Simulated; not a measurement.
# HoSn3, PBE: a self-consistent calculation at fixed positions

Program: an electronic-structure code (development build), plane waves with its own PAW datasets. The cell is strained, with displaced atoms. It was generated, and needn't be a real material.

## Input

Lengths are in Å, energies in eV and positions fractional. Keys for the starting density, mixing and convergence are left out.

```yaml
crystal:
  lattice:
    - [4.653349, 1.1e-05, -6.1e-05]
    - [1.1e-05, 4.65333, -2.0e-06]
    - [-6.1e-05, -2.0e-06, 4.653307]
  atoms:
    - { symbol: Ho, position: [0.004286, 0.014986, 0.994996] }
    - { symbol: Sn, position: [0.967081, 0.511402, 0.515746] }
    - { symbol: Sn, position: [0.496139, 0.002793, 0.517425] }
    - { symbol: Sn, position: [0.51059, 0.517702, 0.99421] }
kpoints:
  mp_grid: { grid: [4, 4, 4], shift: [0.5, 0.5, 0.5] }
magnetization:
  spin_polarized: false
scf:
  occupations: { method: fermi_dirac }
  lower_state_search: "off"
hamiltonian:
  pseudopotentials: { kind: paw }
  xc: pbe
basis:
  ecutwfc: 420
```

## Result

- Free energy: -29391.6187 eV per cell, -7347.9047 eV per atom (its zero depends on the PAW datasets)
- Energy extrapolated to zero smearing: -29391.2977 eV per cell
- Valence electrons: 63
- k-points at the start of the run: 32
- Spin: not polarised

Electrons near each atom are the smooth valence density's integral over a sphere (radii in Å: Ho 1.40, Sn 1.40). The spheres may overlap, only waves up to 11 Å⁻¹ are summed, and the values aren't ionic charges.

| Atom | Electrons |
|---|---|
| Ho 1 | 19.00 |
| Sn 2 | 12.25 |
| Sn 3 | 12.25 |
| Sn 4 | 12.25 |

Long-wave Fourier components of the smooth valence density, as its integral over the cell times exp(-iG·r), in electrons:

| h k l | d, Å | Re | Im |
|---|---|---|---|
| 1 0 0 | 4.653 | 5.97 | 2.21 |
| 0 1 0 | 4.653 | 6.20 | 0.18 |
| 0 0 1 | 4.653 | 6.29 | 3.19 |
| 1 0 -1 | 3.290 | 5.92 | -1.43 |
| 1 1 0 | 3.290 | 5.41 | -4.52 |
| 1 -1 0 | 3.290 | 5.88 | -1.42 |
| 0 1 -1 | 3.290 | 5.59 | -1.09 |
| 0 1 1 | 3.290 | 5.51 | -0.60 |
| 1 0 1 | 3.290 | 5.59 | -1.34 |
| 1 1 -1 | 2.687 | 34.0 | -0.91 |
| 1 -1 -1 | 2.687 | 33.9 | 4.31 |
| 1 1 1 | 2.687 | 34.4 | -2.63 |
| 1 -1 1 | 2.687 | 34.3 | 2.65 |
| 2 0 0 | 2.327 | 29.3 | 1.43 |

This state isn't known to be the ground state.
